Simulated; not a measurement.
# Mn2S2, a composed functional: a self-consistent calculation at fixed positions

Program: an electronic-structure code (development build), plane waves with its own PAW datasets. The cell is a known structure type with other elements put in, then strained and with its atoms displaced. It was generated, and needn't be a real material.

## Input

Lengths are in Å, energies in eV and positions fractional. Keys for the starting density, mixing and convergence are left out.

```yaml
crystal:
  lattice:
    - [3.435501, 0.074519, 0.048555]
    - [-1.653215, 2.995814, 0.003611]
    - [0.081225, 0.05387, 5.90037]
  atoms:
    - { symbol: Mn, position: [0.998149, 0.974967, 0.003449], spin: 4.5 }
    - { symbol: Mn, position: [0.017139, 0.004609, 0.505505], spin: -4.5 }
    - { symbol: S, position: [0.339333, 0.69547, 0.231626] }
    - { symbol: S, position: [0.658951, 0.350562, 0.753376] }
kpoints:
  mp_grid: { grid: [4, 4, 2], shift: [0, 0, 0] }
magnetization:
  spin_polarized: true
scf:
  occupations: { method: cold, width: 0.139 }
hamiltonian:
  pseudopotentials: { kind: paw }
  xc:
    exchange: hjs_pbesol
    correlation: pbesol
    exx: { coeff: 0.302, omega: 0.198 }
basis:
  ecutwfc: 420
```

## Result

The hybrid ran on the mesh above. Its free energy and density were then corrected to a 6×6×3 mesh, by adding the change that a PBEsol run showed between the two meshes.

- Free energy: -9544.4925 eV per cell, -2386.1231 eV per atom (its zero depends on the PAW datasets)
- Valence electrons: 42
- k-points at the start of the run: 20
- Spin: collinear
- Total spin moment of the cell: about 0.1 μB

Electrons near each atom are the smooth valence density's integral over a sphere (radii in Å: Mn 1.40, S 1.32). The spheres may overlap, only waves up to 11 Å⁻¹ are summed, and the values aren't ionic charges. The spin moments are the program's own, from other spheres that don't overlap.

| Atom | Electrons | Spin moment, μB |
|---|---|---|
| Mn 1 | 14.40 | 4.10 |
| Mn 2 | 14.17 | -4.25 |
| S 3 | 5.65 | 0.02 |
| S 4 | 5.63 | 0.00 |

Long-wave Fourier components of the smooth valence density, as its integral over the cell times exp(-iG·r), in electrons:

| h k l | d, Å | Re | Im |
|---|---|---|---|
| 0 0 1 | 5.898 | 0.69 | 0.20 |
| 1 0 0 | 3.043 | 17.8 | -1.02 |
| 0 1 0 | 3.031 | 18.1 | 1.71 |
| 0 0 2 | 2.949 | 15.3 | -1.66 |
| 1 -1 0 | 2.933 | 17.7 | -2.69 |
| 1 0 1 | 2.741 | -3.87 | 1.08 |
| 0 1 1 | 2.715 | 3.70 | 1.57 |
| 0 1 -1 | 2.677 | -3.99 | 2.43 |
| 1 0 -1 | 2.668 | 3.46 | 0.88 |
| 1 -1 1 | 2.642 | 3.31 | 0.19 |
| 1 -1 -1 | 2.611 | -3.66 | -1.15 |
| 1 0 2 | 2.153 | 17.0 | -1.60 |
| 0 1 2 | 2.132 | 17.3 | 0.06 |
| 1 -1 2 | 2.095 | 16.8 | -2.37 |

This state isn't known to be the ground state.
